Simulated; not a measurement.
# OBCl3, PBE: a self-consistent calculation at fixed positions

Program: an electronic-structure code (development build), plane waves with its own PAW datasets. The system is an isolated atom, molecule or cluster in a periodic box.

## Input

Lengths are in Å, energies in eV and positions fractional. Keys for the starting density, mixing and convergence are left out.

```yaml
crystal:
  lattice:
    - [13.249491, 0.0, 0.0]
    - [0.0, 11.481477, 0.0]
    - [0.0, 0.0, 12.708851]
  atoms:
    - { symbol: O, position: [0.467492831, 0.5773582, 0.574334747] }
    - { symbol: B, position: [0.546324415, 0.49123443, 0.530510692] }
    - { symbol: Cl, position: [0.36624442, 0.50467193, 0.607232834] }
    - { symbol: Cl, position: [0.548723669, 0.459534159, 0.381824621] }
    - { symbol: Cl, position: [0.63375558, 0.4226418, 0.618175379] }
kpoints:
  mp_grid: { grid: [1, 1, 1], shift: [0.0, 0.0, 0.0] }
magnetization:
  spin_polarized: false
scf:
  occupations: { method: fixed }
  lower_state_search: "off"
hamiltonian:
  pseudopotentials: { kind: paw }
  xc: pbe
basis:
  ecutwfc: 420
```

## Result

- Free energy: -3962.2651 eV per cell, -792.4530 eV per atom (its zero depends on the PAW datasets)
- Valence electrons: 30
- k-points at the start of the run: 1
- Spin: not polarised

Electrons near each atom are the smooth valence density's integral over a sphere (radii in Å: O 0.95, B 1.15, Cl 1.28). The spheres may overlap, only waves up to 11 Å⁻¹ are summed, and the values aren't ionic charges.

| Atom | Electrons |
|---|---|
| O 1 | 5.77 |
| B 2 | 3.15 |
| Cl 3 | 6.50 |
| Cl 4 | 6.18 |
| Cl 5 | 6.28 |

Long-wave Fourier components of the smooth valence density, as its integral over the cell times exp(-iG·r), in electrons:

| h k l | d, Å | Re | Im |
|---|---|---|---|
| 1 0 0 | 13.249 | -23.9 | 1.60 |
| 0 0 1 | 12.709 | -23.2 | 7.33 |
| 0 1 0 | 11.482 | -26.9 | -1.95 |
| 1 0 1 | 9.172 | 20.1 | -5.38 |
| 1 0 -1 | 9.172 | 17.2 | 3.58 |
| 1 1 0 | 8.677 | 25.0 | -0.14 |
| 1 -1 0 | 8.677 | 18.0 | -1.91 |
| 0 1 1 | 8.520 | 20.4 | -5.39 |
| 0 1 -1 | 8.520 | 21.2 | 7.33 |
| 1 1 1 | 7.166 | -20.1 | 5.59 |
| 1 1 -1 | 7.166 | -18.6 | -4.99 |
| 1 -1 1 | 7.166 | -16.7 | 3.10 |
| 1 -1 -1 | 7.166 | -11.6 | -1.63 |
| 2 0 0 | 6.625 | 10.8 | -2.50 |

This state isn't known to be the ground state.
